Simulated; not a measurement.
# Al2O4Cu2, r2SCAN +U: a self-consistent calculation at fixed positions

Program: an electronic-structure code (development build), plane waves with its own PAW datasets. The cell matches entry 1537362 of the Crystallography Open Database, at 0.985 times its volume per atom.

## Input

Lengths are in Å, energies in eV and positions fractional. Keys for the starting density, mixing and convergence are left out.

```yaml
crystal:
  lattice:
    - [5.8664743, 0.0, 0.0]
    - [10.34994918, 5.52636605, 0.0]
    - [5.17497459, 1.29506201, 2.44089509]
  atoms:
    - { symbol: Al, position: [0.5, 0.25, 0.5] }
    - { symbol: Al, position: [0.5, 0.75, 0.5] }
    - { symbol: O, position: [0.12, 0.06, 0.12] }
    - { symbol: O, position: [0.12, 0.56, 0.12] }
    - { symbol: O, position: [0.88, 0.44, 0.88] }
    - { symbol: O, position: [0.88, 0.94, 0.88] }
    - { symbol: Cu, position: [0.0, 0.0, 0.0] }
    - { symbol: Cu, position: [0.0, 0.5, 0.0] }
kpoints:
  mp_grid: { grid: [7, 4, 7], shift: [0.5, 0.0, 0.5] }
magnetization:
  spin_polarized: true
scf:
  occupations: { method: fermi_dirac }
hamiltonian:
  pseudopotentials: { kind: paw }
  xc: r2scan
  hubbard:
    projectors: all-electron-ortho-atomic
    sites: [{ species: Cu, l: d, u_eff: 3.98 }]
basis:
  ecutwfc: 500
```

## Result

- Free energy: -16622.6496 eV per cell, -2077.8312 eV per atom (its zero depends on the PAW datasets)
- Energy extrapolated to zero smearing: -16622.6496 eV per cell
- Valence electrons: 68
- k-points at the start of the run: 60
- Spin: collinear, with every site's spin moment under 0.01 μB

Electrons near each atom are the smooth valence density's integral over a sphere (radii in Å: Al 1.40, O 0.95, Cu 1.40). The spheres may overlap, only waves up to 11 Å⁻¹ are summed, and the values aren't ionic charges.

| Atom | Electrons |
|---|---|
| Al 1 | 4.95 |
| Al 2 | 4.95 |
| O 3 | 5.96 |
| O 4 | 5.96 |
| O 5 | 5.96 |
| O 6 | 5.96 |
| Cu 7 | 18.46 |
| Cu 8 | 18.46 |

Long-wave Fourier components of the smooth valence density, as its integral over the cell times exp(-iG·r), in electrons:

| h k l | d, Å | Re | Im |
|---|---|---|---|
| 1 2 1 | 5.631 | 16.9 | 0.00 |
| 2 4 2 | 2.816 | 25.9 | 0.00 |
| 0 2 0 | 2.441 | 37.3 | 0.00 |
| 1 0 0 | 2.441 | 37.3 | 0.00 |
| 0 0 1 | 2.441 | 37.3 | 0.00 |
| 1 0 1 | 2.368 | 26.9 | 0.00 |
| 0 2 1 | 2.368 | 26.9 | 0.00 |
| 1 2 0 | 2.368 | 26.9 | 0.00 |
| 1 4 1 | 2.130 | 10.7 | 0.00 |
| 2 2 1 | 2.130 | 10.7 | 0.00 |
| 1 2 2 | 2.130 | 10.7 | 0.00 |
| 2 2 2 | 1.992 | 13.1 | 0.00 |
| 1 4 2 | 1.992 | 13.1 | 0.00 |
| 2 4 1 | 1.992 | 13.1 | 0.00 |

This state isn't known to be the ground state.
